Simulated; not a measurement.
# HgSb2O6, PBE: a self-consistent calculation at fixed positions

Program: an electronic-structure code (development build), plane waves with its own PAW datasets. The cell is a known structure type with other elements put in, at an estimated volume. It was generated, and needn't be a real material.

## Input

Lengths are in Å, energies in eV and positions fractional. Keys for the starting density, mixing and convergence are left out.

```yaml
crystal:
  lattice:
    - [5.106581, 0.0, 0.0]
    - [-2.55329, 4.422432, 0.0]
    - [0.0, 0.0, 5.248822]
  atoms:
    - { symbol: Hg, position: [0.0, 0.0, 0.0] }
    - { symbol: Sb, position: [0.3333, 0.6667, 0.5] }
    - { symbol: Sb, position: [0.6667, 0.3333, 0.5] }
    - { symbol: O, position: [0.38, 0.0, 0.2955] }
    - { symbol: O, position: [0.0, 0.38, 0.2955] }
    - { symbol: O, position: [0.62, 0.62, 0.2955] }
    - { symbol: O, position: [0.0, 0.62, 0.7045] }
    - { symbol: O, position: [0.62, 0.0, 0.7045] }
    - { symbol: O, position: [0.38, 0.38, 0.7045] }
kpoints:
  mp_grid: { grid: [4, 4, 4], shift: [0.0, 0.0, 0.0] }
magnetization:
  spin_polarized: false
scf:
  occupations: { method: fermi_dirac, width: 0.1248 }
  lower_state_search: "off"
hamiltonian:
  pseudopotentials: { kind: paw }
  xc: pbe
basis:
  ecutwfc: 420
```

## Result

- Free energy: -30180.7765 eV per cell, -3353.4196 eV per atom (its zero depends on the PAW datasets)
- Energy extrapolated to zero smearing: -30180.7756 eV per cell
- Valence electrons: 86
- k-points at the start of the run: 24
- Spin: not polarised

Electrons near each atom are the smooth valence density's integral over a sphere (radii in Å: Hg 1.40, Sb 1.40, O 0.95). The spheres may overlap, only waves up to 11 Å⁻¹ are summed, and the values aren't ionic charges.

| Atom | Electrons |
|---|---|
| Hg 1 | 18.23 |
| Sb 2 | 14.57 |
| Sb 3 | 14.57 |
| O 4 | 5.82 |
| O 5 | 5.82 |
| O 6 | 5.82 |
| O 7 | 5.82 |
| O 8 | 5.82 |
| O 9 | 5.82 |

Long-wave Fourier components of the smooth valence density, as its integral over the cell times exp(-iG·r), in electrons:

| h k l | d, Å | Re | Im |
|---|---|---|---|
| 0 0 1 | 5.249 | -16.5 | 0.00 |
| 1 0 0 | 4.422 | -0.25 | 0.00 |
| 0 1 0 | 4.422 | -0.25 | 0.00 |
| 1 -1 0 | 4.422 | -0.26 | 0.00 |
| 1 0 1 | 3.382 | 24.3 | 0.00 |
| 1 0 -1 | 3.382 | 24.3 | 0.00 |
| 0 1 1 | 3.382 | 24.3 | 0.00 |
| 0 1 -1 | 3.382 | 24.3 | 0.00 |
| 1 -1 1 | 3.382 | 24.3 | 0.00 |
| 1 -1 -1 | 3.382 | 24.3 | 0.00 |
| 0 0 2 | 2.624 | 6.31 | 0.00 |
| 1 1 0 | 2.553 | 14.8 | 0.00 |
| 2 -1 0 | 2.553 | 14.8 | 0.00 |
| 1 -2 0 | 2.553 | 14.8 | 0.00 |

This state isn't known to be the ground state.
